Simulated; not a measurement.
# N5V, r2SCAN: a self-consistent calculation at fixed positions

Program: an electronic-structure code (development build), plane waves with its own PAW datasets. The system is an isolated atom, molecule or cluster in a periodic box.

## Input

Lengths are in Å, energies in eV and positions fractional. Keys for the starting density, mixing and convergence are left out.

```yaml
crystal:
  lattice:
    - [12.934515, 0.0, 0.0]
    - [0.0, 12.934515, 0.0]
    - [0.0, 0.0, 12.934515]
  atoms:
    - { symbol: "N", position: [0.428602723, 0.377374556, 0.420819092] }
    - { symbol: V, position: [0.5, 0.5, 0.5], spin: 2 }
    - { symbol: "N", position: [0.428602723, 0.622625444, 0.420819092] }
    - { symbol: "N", position: [0.388307964, 0.5, 0.62041412] }
    - { symbol: "N", position: [0.639310735, 0.5, 0.412605305] }
    - { symbol: "N", position: [0.598176502, 0.5, 0.623699635] }
kpoints:
  mp_grid: { grid: [1, 1, 1], shift: [0.0, 0.0, 0.0] }
magnetization:
  spin_polarized: true
scf:
  occupations: { method: gaussian, width: 0.1026 }
hamiltonian:
  pseudopotentials: { kind: paw }
  xc: r2scan
basis:
  ecutwfc: 500
```

## Result

- Free energy: -4821.9271 eV per cell, -803.6545 eV per atom (its zero depends on the PAW datasets)
- Energy extrapolated to zero smearing: -4821.9270 eV per cell
- Valence electrons: 38
- k-points at the start of the run: 1 (the crystal's symmetry wasn't imposed)
- Spin: collinear
- Total spin moment of the cell: about -10.0 μB

Electrons near each atom are the smooth valence density's integral over a sphere (radii in Å: N 1.02, V 1.40). The spheres may overlap, only waves up to 11 Å⁻¹ are summed, and the values aren't ionic charges. The spin moments are the program's own, from other spheres that don't overlap.

| Atom | Electrons | Spin moment, μB |
|---|---|---|
| N 1 | 4.23 | -1.86 |
| V 2 | 12.28 | 1.52 |
| N 3 | 4.23 | -1.85 |
| N 4 | 4.22 | -1.92 |
| N 5 | 4.22 | -1.90 |
| N 6 | 4.27 | -1.74 |

Long-wave Fourier components of the smooth valence density, as its integral over the cell times exp(-iG·r), in electrons:

| h k l | d, Å | Re | Im |
|---|---|---|---|
| 0 0 1 | 12.934 | -32.3 | -0.41 |
| 0 1 0 | 12.934 | -34.2 | 0.00 |
| 1 0 0 | 12.934 | -32.1 | -0.81 |
| 0 1 1 | 9.146 | 29.0 | -0.91 |
| 0 1 -1 | 9.146 | 29.0 | 0.92 |
| 1 0 1 | 9.146 | 27.7 | 1.26 |
| 1 0 -1 | 9.146 | 27.5 | 0.33 |
| 1 1 0 | 9.146 | 28.8 | -0.42 |
| 1 -1 0 | 9.146 | 28.8 | -0.41 |
| 1 1 1 | 7.468 | -25.5 | 0.95 |
| 1 1 -1 | 7.468 | -24.2 | -0.45 |
| 1 -1 1 | 7.468 | -25.5 | 0.95 |
| 1 -1 -1 | 7.468 | -24.2 | -0.45 |
| 0 0 2 | 6.467 | 18.6 | 2.61 |

This state isn't known to be the ground state.
